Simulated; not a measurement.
# YbSe2Si2, PBE +U: a self-consistent calculation at fixed positions

Program: an electronic-structure code (development build), plane waves with its own PAW datasets. The cell is a known structure type with other elements put in, then strained and with its atoms displaced. It was generated, and needn't be a real material.

## Input

Lengths are in Å, energies in eV and positions fractional. Keys for the starting density, mixing and convergence are left out.

```yaml
crystal:
  lattice:
    - [-0.009845, 4.375524, 0.004874]
    - [4.447716, -0.009845, -0.10299]
    - [2.339263, 2.177145, -5.117277]
  atoms:
    - { symbol: Yb, position: [0.01896, 0.947819, 0.006224] }
    - { symbol: Se, position: [0.728725, 0.194707, 0.531508] }
    - { symbol: Se, position: [0.197279, 0.744821, 0.453897] }
    - { symbol: Si, position: [0.366547, 0.384362, 0.315992] }
    - { symbol: Si, position: [0.598895, 0.645965, 0.742241] }
kpoints:
  mp_grid: { grid: [5, 5, 4], shift: [0.0, 0.5, 0.5] }
magnetization:
  spin_polarized: true
scf:
  occupations: { method: fermi_dirac }
hamiltonian:
  pseudopotentials: { kind: paw }
  xc: pbe
  hubbard:
    projectors: all-electron-ortho-atomic
    sites: [{ species: Yb, l: f, u: 3.27, j: 0.69 }]
basis:
  ecutwfc: 420
```

## Result

- Free energy: -26003.3454 eV per cell, -5200.6691 eV per atom (its zero depends on the PAW datasets)
- Energy extrapolated to zero smearing: -26003.3043 eV per cell
- Valence electrons: 64
- k-points at the start of the run: 50
- Spin: collinear, with every site's spin moment under 0.01 μB

Electrons near each atom are the smooth valence density's integral over a sphere (radii in Å: Yb 1.40, Se 1.40, Si 1.40). The spheres may overlap, only waves up to 11 Å⁻¹ are summed, and the values aren't ionic charges.

| Atom | Electrons |
|---|---|
| Yb 1 | 22.06 |
| Se 2 | 15.42 |
| Se 3 | 15.44 |
| Si 4 | 3.74 |
| Si 5 | 3.45 |

Eigenvalues of the Hubbard occupation matrices (spin up; spin down):

- Yb 1 4f: 0.99 0.99 0.99 0.99 0.99 0.99 0.99; 0.99 0.99 0.99 0.99 0.99 0.99 0.99

Long-wave Fourier components of the smooth valence density, as its integral over the cell times exp(-iG·r), in electrons:

| h k l | d, Å | Re | Im |
|---|---|---|---|
| 0 0 1 | 5.064 | -7.27 | -1.83 |
| 0 1 1 | 4.141 | 18.3 | 6.62 |
| 1 0 0 | 4.020 | 18.3 | -2.06 |
| 1 0 1 | 4.014 | 8.66 | -5.20 |
| 0 1 0 | 4.001 | 19.1 | 7.17 |
| 1 -1 0 | 3.125 | -4.03 | -7.72 |
| 1 1 1 | 3.111 | -0.69 | -7.47 |
| 0 1 2 | 2.751 | 10.0 | 1.34 |
| 1 -1 -1 | 2.701 | 34.3 | -6.29 |
| 1 1 2 | 2.689 | 30.5 | 11.3 |
| 1 0 -1 | 2.676 | 19.3 | -0.32 |
| 1 0 2 | 2.670 | 26.9 | 0.24 |
| 0 1 -1 | 2.630 | 7.52 | 4.46 |
| 1 -1 1 | 2.619 | 30.3 | -5.62 |

This state isn't known to be the ground state.
